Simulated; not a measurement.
# GaH5, a composed functional: a self-consistent calculation at fixed positions

Program: an electronic-structure code (development build), plane waves with its own PAW datasets. The system is an isolated atom, molecule or cluster in a periodic box.

## Input

Lengths are in Å, energies in eV and positions fractional. Keys for the starting density, mixing and convergence are left out.

```yaml
crystal:
  lattice:
    - [12.272818, 0.0, 0.0]
    - [0.0, 12.178616, 0.0]
    - [0.0, 0.0, 11.884912]
  atoms:
    - { symbol: Ga, position: [0.506830298, 0.494484302, 0.513842647] }
    - { symbol: H, position: [0.39923441, 0.470278718, 0.552939856] }
    - { symbol: H, position: [0.60076559, 0.455580822, 0.56429075] }
    - { symbol: H, position: [0.515975563, 0.563862737, 0.412264837] }
    - { symbol: H, position: [0.50712728, 0.597677491, 0.587735163] }
    - { symbol: H, position: [0.506393886, 0.402322509, 0.441124034] }
kpoints:
  mp_grid: { grid: [1, 1, 1], shift: [0.0, 0.0, 0.0] }
magnetization:
  spin_polarized: false
scf:
  occupations: { method: fermi_dirac }
  lower_state_search: "off"
hamiltonian:
  pseudopotentials: { kind: paw }
  xc:
    exchange: { pbe: { weight: 1.0, kappa: 0.81, mu: 0.2296 } }
    correlation: { pbe: { weight: 1.0, beta: 0.0705 } }
basis:
  ecutwfc: 420
```

## Result

- Free energy: -3861.6044 eV per cell, -643.6007 eV per atom (its zero depends on the PAW datasets)
- Energy extrapolated to zero smearing: -3861.6044 eV per cell
- Valence electrons: 18
- k-points at the start of the run: 1
- Spin: not polarised

Electrons near each atom are the smooth valence density's integral over a sphere (radii in Å: Ga 1.40, H 0.66). The spheres may overlap, only waves up to 11 Å⁻¹ are summed, and the values aren't ionic charges.

| Atom | Electrons |
|---|---|
| Ga 1 | 13.45 |
| H 2 | 0.71 |
| H 3 | 0.75 |
| H 4 | 0.68 |
| H 5 | 0.59 |
| H 6 | 0.65 |

Long-wave Fourier components of the smooth valence density, as its integral over the cell times exp(-iG·r), in electrons:

| h k l | d, Å | Re | Im |
|---|---|---|---|
| 1 0 0 | 12.273 | -17.1 | 0.72 |
| 0 1 0 | 12.179 | -17.0 | -0.50 |
| 0 0 1 | 11.885 | -16.9 | 1.44 |
| 1 1 0 | 8.645 | 16.2 | -0.26 |
| 1 -1 0 | 8.645 | 16.2 | -1.07 |
| 1 0 1 | 8.538 | 16.1 | -1.92 |
| 1 0 -1 | 8.538 | 16.2 | 0.60 |
| 0 1 1 | 8.506 | 16.1 | -0.84 |
| 0 1 -1 | 8.506 | 16.1 | 1.95 |
| 1 1 1 | 6.991 | -15.3 | 1.41 |
| 1 1 -1 | 6.991 | -15.4 | -1.11 |
| 1 -1 1 | 6.991 | -15.3 | 2.27 |
| 1 -1 -1 | 6.991 | -15.3 | -0.13 |
| 2 0 0 | 6.136 | 14.8 | -1.33 |

This state isn't known to be the ground state.
